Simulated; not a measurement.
# Lu2Si2O7Ga2H2Sr, r2SCAN: a self-consistent calculation at fixed positions

Program: an electronic-structure code (development build), plane waves with its own PAW datasets. The cell is a stack of two films. It was generated, and needn't be a real material.

## Input

Lengths are in Å, energies in eV and positions fractional. Keys for the starting density, mixing and convergence are left out.

```yaml
crystal:
  lattice:
    - [5.115442, 0.009258, -0.019387]
    - [0.314351, 4.784211, 0.016003]
    - [-0.038208, 0.035928, 9.86017]
  atoms:
    - { symbol: Lu, position: [0.829495, 0.24156, 0.485125] }
    - { symbol: Lu, position: [0.595097, 0.119857, 0.11912] }
    - { symbol: Si, position: [0.356749, 0.806214, 0.434884] }
    - { symbol: Si, position: [0.063897, 0.54665, 0.175074] }
    - { symbol: O, position: [0.217595, 0.697891, 0.302159] }
    - { symbol: O, position: [0.488016, 0.530571, 0.530644] }
    - { symbol: O, position: [0.928987, 0.810293, 0.075753] }
    - { symbol: O, position: [0.189413, 0.038636, 0.532551] }
    - { symbol: O, position: [0.85634, 0.388633, 0.253863] }
    - { symbol: O, position: [0.222082, 0.336519, 0.075164] }
    - { symbol: O, position: [0.565531, 0.988557, 0.350829] }
    - { symbol: Ga, position: [0.927285, 0.962124, 0.682926] }
    - { symbol: Ga, position: [0.399476, 0.886127, 0.808015] }
    - { symbol: H, position: [0.903212, 0.337885, 0.692084] }
    - { symbol: H, position: [0.434213, 0.536405, 0.814904] }
    - { symbol: Sr, position: [0.912947, 0.432898, 0.916493] }
kpoints:
  mp_grid: { grid: [4, 4, 2], shift: [0.5, 0.0, 0.0] }
magnetization:
  spin_polarized: false
scf:
  occupations: { method: fermi_dirac }
  lower_state_search: "off"
hamiltonian:
  pseudopotentials: { kind: paw }
  xc: r2scan
basis:
  ecutwfc: 500
```

## Result

- Free energy: -45925.9595 eV per cell, -2870.3725 eV per atom (its zero depends on the PAW datasets)
- Energy extrapolated to zero smearing: -45925.9387 eV per cell
- Valence electrons: 138
- k-points at the start of the run: 16
- Spin: not polarised

Electrons near each atom are the smooth valence density's integral over a sphere (radii in Å: Lu 1.40, Si 1.40, O 0.95, Ga 1.40, H 0.66, Sr 1.40). The spheres may overlap, only waves up to 11 Å⁻¹ are summed, and the values aren't ionic charges.

| Atom | Electrons |
|---|---|
| Lu 1 | 23.09 |
| Lu 2 | 22.82 |
| Si 3 | 6.76 |
| Si 4 | 7.35 |
| O 5 | 6.00 |
| O 6 | 5.75 |
| O 7 | 5.82 |
| O 8 | 5.87 |
| O 9 | 5.91 |
| O 10 | 5.94 |
| O 11 | 5.84 |
| Ga 12 | 12.26 |
| Ga 13 | 11.89 |
| H 14 | 0.70 |
| H 15 | 0.66 |
| Sr 16 | 8.19 |

Long-wave Fourier components of the smooth valence density, as its integral over the cell times exp(-iG·r), in electrons:

| h k l | d, Å | Re | Im |
|---|---|---|---|
| 0 0 1 | 9.860 | -7.31 | -12.6 |
| 1 0 0 | 5.104 | 2.23 | 22.8 |
| 0 0 2 | 4.930 | 14.0 | -16.2 |
| 0 1 0 | 4.784 | 25.0 | -23.9 |
| 1 0 -1 | 4.548 | -20.4 | -16.3 |
| 1 0 1 | 4.518 | -3.06 | 2.10 |
| 0 1 1 | 4.316 | -16.5 | 12.9 |
| 0 1 -1 | 4.292 | 13.8 | 1.19 |
| 1 1 0 | 3.614 | 16.0 | 1.99 |
| 1 0 -2 | 3.560 | -3.49 | 12.9 |
| 1 0 2 | 3.531 | 15.9 | 11.9 |
| 0 1 2 | 3.446 | -21.2 | -40.5 |
| 0 1 -2 | 3.421 | 6.45 | -11.6 |
| 1 1 -1 | 3.393 | -55.5 | 13.8 |

This state isn't known to be the ground state.
